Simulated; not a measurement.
# Zr4C2S2, PBE0: a self-consistent calculation at fixed positions

Program: an electronic-structure code (development build), plane waves with its own PAW datasets. The cell matches entry 9008972 of the Crystallography Open Database, at 1.032 times its volume per atom.

## Input

Lengths are in Å, energies in eV and positions fractional. Keys for the starting density, mixing and convergence are left out.

```yaml
crystal:
  lattice:
    - [1.715925, 2.972068, 0.0]
    - [-1.715925, 2.972068, 0.0]
    - [0.0, 0.0, 12.237843]
  atoms:
    - { symbol: Zr, position: [0.33333, 0.33334, 0.099] }
    - { symbol: Zr, position: [0.66666, 0.66667, 0.599] }
    - { symbol: Zr, position: [0.33333, 0.33334, 0.401] }
    - { symbol: Zr, position: [0.66667, 0.66667, 0.901] }
    - { symbol: C, position: [0.0, 0.0, 0.0] }
    - { symbol: C, position: [0.0, 0.0, 0.5] }
    - { symbol: S, position: [0.66667, 0.66666, 0.25] }
    - { symbol: S, position: [0.33334, 0.33333, 0.75] }
kpoints:
  mp_grid: { grid: [4, 4, 1], shift: [0, 0, 0] }
magnetization:
  spin_polarized: false
scf:
  occupations: { method: fermi_dirac, width: 0.0113 }
hamiltonian:
  pseudopotentials: { kind: paw }
  xc: pbe0
total_charge: 1
basis:
  ecutwfc: 420
```

## Result

The hybrid ran on the mesh above. Its free energy and density were then corrected to a 6×6×2 mesh, by adding the change that a PBE run showed between the two meshes.

- Free energy: -19076.9033 eV per cell, -2384.6129 eV per atom (its zero depends on the PAW datasets)
- Valence electrons: 67
- k-points at the start of the run: 4
- Spin: not polarised

Electrons near each atom are the smooth valence density's integral over a sphere (radii in Å: Zr 1.40, C 1.06, S 1.32). The spheres may overlap, only waves up to 11 Å⁻¹ are summed, and the values aren't ionic charges.

| Atom | Electrons |
|---|---|
| Zr 1 | 10.04 |
| Zr 2 | 10.04 |
| Zr 3 | 10.04 |
| Zr 4 | 10.04 |
| C 5 | 3.86 |
| C 6 | 3.86 |
| S 7 | 5.48 |
| S 8 | 5.48 |

Long-wave Fourier components of the smooth valence density, as its integral over the cell times exp(-iG·r), in electrons:

| h k l | d, Å | Re | Im |
|---|---|---|---|
| 0 0 2 | 6.119 | 9.99 | 0.00 |
| 0 0 4 | 3.059 | -8.33 | 0.00 |
| 1 0 0 | 2.972 | -9.30 | 0.00 |
| 0 1 0 | 2.972 | -9.30 | 0.00 |
| 1 1 0 | 2.972 | -9.30 | 0.00 |
| 0 1 1 | 2.888 | -7.03 | 0.00 |
| 0 1 -1 | 2.888 | 7.03 | 0.00 |
| 1 0 1 | 2.888 | -7.03 | 0.00 |
| 1 0 -1 | 2.888 | 7.03 | 0.00 |
| 1 1 1 | 2.888 | 7.03 | 0.00 |
| 1 1 -1 | 2.888 | -7.03 | 0.00 |
| 1 0 2 | 2.673 | 3.02 | 0.00 |
| 1 0 -2 | 2.673 | 3.02 | 0.00 |
| 0 1 2 | 2.673 | 3.02 | 0.00 |

This state isn't known to be the ground state.
